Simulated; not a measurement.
# LaO, a composed functional: a self-consistent calculation at fixed positions

Program: an electronic-structure code (development build), plane waves with its own PAW datasets. The cell is a known structure type with other elements put in, at an estimated volume. It was generated, and needn't be a real material.

## Input

Lengths are in Å, energies in eV and positions fractional. Keys for the starting density, mixing and convergence are left out.

```yaml
crystal:
  lattice:
    - [0.0, 2.598464, 2.598464]
    - [2.598464, 0.0, 2.598464]
    - [2.598464, 2.598464, 0.0]
  atoms:
    - { symbol: La, position: [0.0, 0.0, 0.0] }
    - { symbol: O, position: [0.5, 0.5, 0.5] }
kpoints:
  mp_grid: { grid: [6, 6, 6], shift: [0.0, 0.0, 0.0] }
magnetization:
  spin_polarized: false
scf:
  occupations: { method: fermi_dirac }
  lower_state_search: "off"
hamiltonian:
  pseudopotentials: { kind: paw }
  xc: { exchange: b88, correlation: pbe }
basis:
  ecutwfc: 420
```

## Result

- Free energy: -6846.3767 eV per cell, -3423.1884 eV per atom (its zero depends on the PAW datasets)
- Energy extrapolated to zero smearing: -6846.3674 eV per cell
- Valence electrons: 17
- k-points at the start of the run: 16
- Spin: not polarised

Electrons near each atom are the smooth valence density's integral over a sphere (radii in Å: La 1.40, O 0.95). The spheres may overlap, only waves up to 11 Å⁻¹ are summed, and the values aren't ionic charges.

| Atom | Electrons |
|---|---|
| La 1 | 8.33 |
| O 2 | 5.62 |

Long-wave Fourier components of the smooth valence density, as its integral over the cell times exp(-iG·r), in electrons:

| h k l | d, Å | Re | Im |
|---|---|---|---|
| 0 0 1 | 3.000 | -0.46 | 0.00 |
| 0 1 0 | 3.000 | -0.46 | 0.00 |
| 1 0 0 | 3.000 | -0.46 | 0.00 |
| 1 1 1 | 3.000 | -0.46 | 0.00 |
| 0 1 1 | 2.599 | 7.11 | 0.00 |
| 1 0 1 | 2.599 | 7.11 | 0.00 |
| 1 1 0 | 2.599 | 7.11 | 0.00 |
| 1 2 1 | 1.837 | 3.58 | 0.00 |
| 2 1 1 | 1.837 | 3.58 | 0.00 |
| 0 1 -1 | 1.837 | 3.58 | 0.00 |
| 1 0 -1 | 1.837 | 3.58 | 0.00 |
| 1 1 2 | 1.837 | 3.58 | 0.00 |
| 1 -1 0 | 1.837 | 3.58 | 0.00 |
| 0 2 1 | 1.567 | -1.66 | 0.00 |

This state isn't known to be the ground state.
